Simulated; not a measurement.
# CrNaS2, r2SCAN +U: a self-consistent calculation at fixed positions

Program: an electronic-structure code (development build), plane waves with its own PAW datasets. The cell is strained, with displaced atoms. It was generated, and needn't be a real material.

## Input

Lengths are in Å, energies in eV and positions fractional. Keys for the starting density, mixing and convergence are left out.

```yaml
crystal:
  lattice:
    - [0.01865, -1.758292, 3.008907]
    - [0.895303, -3.334071, -0.024617]
    - [6.622058, -0.039518, 0.018486]
  atoms:
    - { symbol: Cr, position: [0.002771, 0.984794, 0.002639] }
    - { symbol: Na, position: [0.489964, 0.020088, 0.490621] }
    - { symbol: S, position: [0.264455, 0.468873, 0.787536] }
    - { symbol: S, position: [0.722305, 0.52538, 0.201763] }
kpoints:
  mp_grid: { grid: [6, 6, 3], shift: [0.0, 0.0, 0.0] }
magnetization:
  spin_polarized: true
scf:
  occupations: { method: tetrahedron }
hamiltonian:
  pseudopotentials: { kind: paw }
  xc: r2scan
  hubbard:
    projectors: all-electron-ortho-atomic
    sites: [{ species: Cr, l: d, u_eff: 3.33 }]
basis:
  ecutwfc: 500
```

## Result

- Free energy: -6686.0333 eV per cell, -1671.5083 eV per atom (its zero depends on the PAW datasets)
- Valence electrons: 35
- k-points at the start of the run: 56
- Spin: collinear
- Total spin moment of the cell: about 3.0 μB

Electrons near each atom are the smooth valence density's integral over a sphere (radii in Å: Cr 1.40, Na 1.40, S 1.32). The spheres may overlap, only waves up to 11 Å⁻¹ are summed, and the values aren't ionic charges. The spin moments are the program's own, from other spheres that don't overlap.

| Atom | Electrons | Spin moment, μB |
|---|---|---|
| Cr 1 | 13.40 | 2.92 |
| Na 2 | 8.41 | -0.01 |
| S 3 | 5.51 | -0.13 |
| S 4 | 5.58 | -0.12 |

Eigenvalues of the Hubbard occupation matrices (spin up; spin down):

- Cr 1 3d: 0.48 0.49 0.99 0.99 0.99; 0.06 0.06 0.06 0.24 0.26

Long-wave Fourier components of the smooth valence density, as the integral over the cell of the density times exp(-iG·r), in electrons:

| h k l | d, Å | Re | Im |
|---|---|---|---|
| 0 0 1 | 6.324 | 7.03 | -0.58 |
| 0 0 2 | 3.162 | 11.3 | 0.14 |
| 1 0 0 | 3.023 | 1.98 | -0.60 |
| 0 1 1 | 2.982 | 2.15 | 1.17 |
| 1 1 0 | 2.944 | 2.36 | 1.12 |
| 1 0 -1 | 2.888 | 10.7 | -0.02 |
| 0 1 0 | 2.888 | 10.6 | -0.05 |
| 1 1 1 | 2.858 | 10.7 | 0.07 |
| 1 0 1 | 2.591 | 18.3 | 0.74 |
| 0 1 2 | 2.540 | 18.0 | 0.77 |
| 1 1 -1 | 2.513 | 17.7 | 0.12 |
| 0 1 -1 | 2.374 | 0.55 | 2.00 |
| 1 1 2 | 2.361 | 0.39 | -0.15 |
| 1 0 -2 | 2.354 | 0.62 | 0.47 |

This state isn't known to be the ground state.
